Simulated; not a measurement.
# BN2OH3, LC-ωPBE: a self-consistent calculation at fixed positions

Program: an electronic-structure code (development build), plane waves with its own PAW datasets. The system is an isolated atom, molecule or cluster in a periodic box.

## Input

Lengths are in Å, energies in eV and positions fractional. Keys for the starting density, mixing and convergence are left out.

```yaml
crystal:
  lattice:
    - [13.652515, 0.0, 0.0]
    - [0.0, 13.170463, 0.0]
    - [0.0, 0.0, 11.801525]
  atoms:
    - { symbol: B, position: [0.505336011, 0.518574597, 0.505510559] }
    - { symbol: "N", position: [0.61438681, 0.543111172, 0.498986018] }
    - { symbol: "N", position: [0.411422056, 0.495672122, 0.510908815] }
    - { symbol: O, position: [0.366416916, 0.44679744, 0.418603573] }
    - { symbol: H, position: [0.63815012, 0.534665151, 0.581396427] }
    - { symbol: H, position: [0.618843863, 0.624906077, 0.481308834] }
    - { symbol: H, position: [0.36184988, 0.375093923, 0.444222477] }
kpoints:
  mp_grid: { grid: [1, 1, 1], shift: [0, 0, 0] }
magnetization:
  spin_polarized: false
scf:
  occupations: { method: gaussian, width: 0.0865 }
hamiltonian:
  pseudopotentials: { kind: paw }
  xc: lc_wpbe
basis:
  ecutwfc: 420
```

## Result

- Free energy: -1538.9067 eV per cell, -219.8438 eV per atom (its zero depends on the PAW datasets)
- Valence electrons: 22
- k-points at the start of the run: 1
- Spin: not polarised

Electrons near each atom are the smooth valence density's integral over a sphere (radii in Å: B 1.15, N 1.02, O 0.95, H 0.66). The spheres may overlap, only waves up to 11 Å⁻¹ are summed, and the values aren't ionic charges.

| Atom | Electrons |
|---|---|
| B 1 | 3.79 |
| N 2 | 5.28 |
| N 3 | 5.34 |
| O 4 | 5.91 |
| H 5 | 0.93 |
| H 6 | 0.82 |
| H 7 | 0.99 |

Long-wave Fourier components of the smooth valence density, as its integral over the cell times exp(-iG·r), in electrons:

| h k l | d, Å | Re | Im |
|---|---|---|---|
| 1 0 0 | 13.652 | -16.6 | -3.24 |
| 0 1 0 | 13.171 | -20.5 | -0.25 |
| 0 0 1 | 11.802 | -20.3 | -2.56 |
| 1 1 0 | 9.479 | 12.2 | 3.01 |
| 1 -1 0 | 9.479 | 18.8 | 3.12 |
| 1 0 1 | 8.928 | 13.1 | 4.17 |
| 1 0 -1 | 8.928 | 17.8 | 1.02 |
| 0 1 1 | 8.789 | 17.8 | 2.26 |
| 0 1 -1 | 8.789 | 20.1 | -2.29 |
| 1 1 1 | 7.390 | -8.53 | -2.83 |
| 1 1 -1 | 7.390 | -14.3 | -1.67 |
| 1 -1 1 | 7.390 | -16.0 | -4.90 |
| 1 -1 -1 | 7.390 | -18.8 | -0.48 |
| 2 0 0 | 6.826 | 4.18 | 4.38 |

This state isn't known to be the ground state.
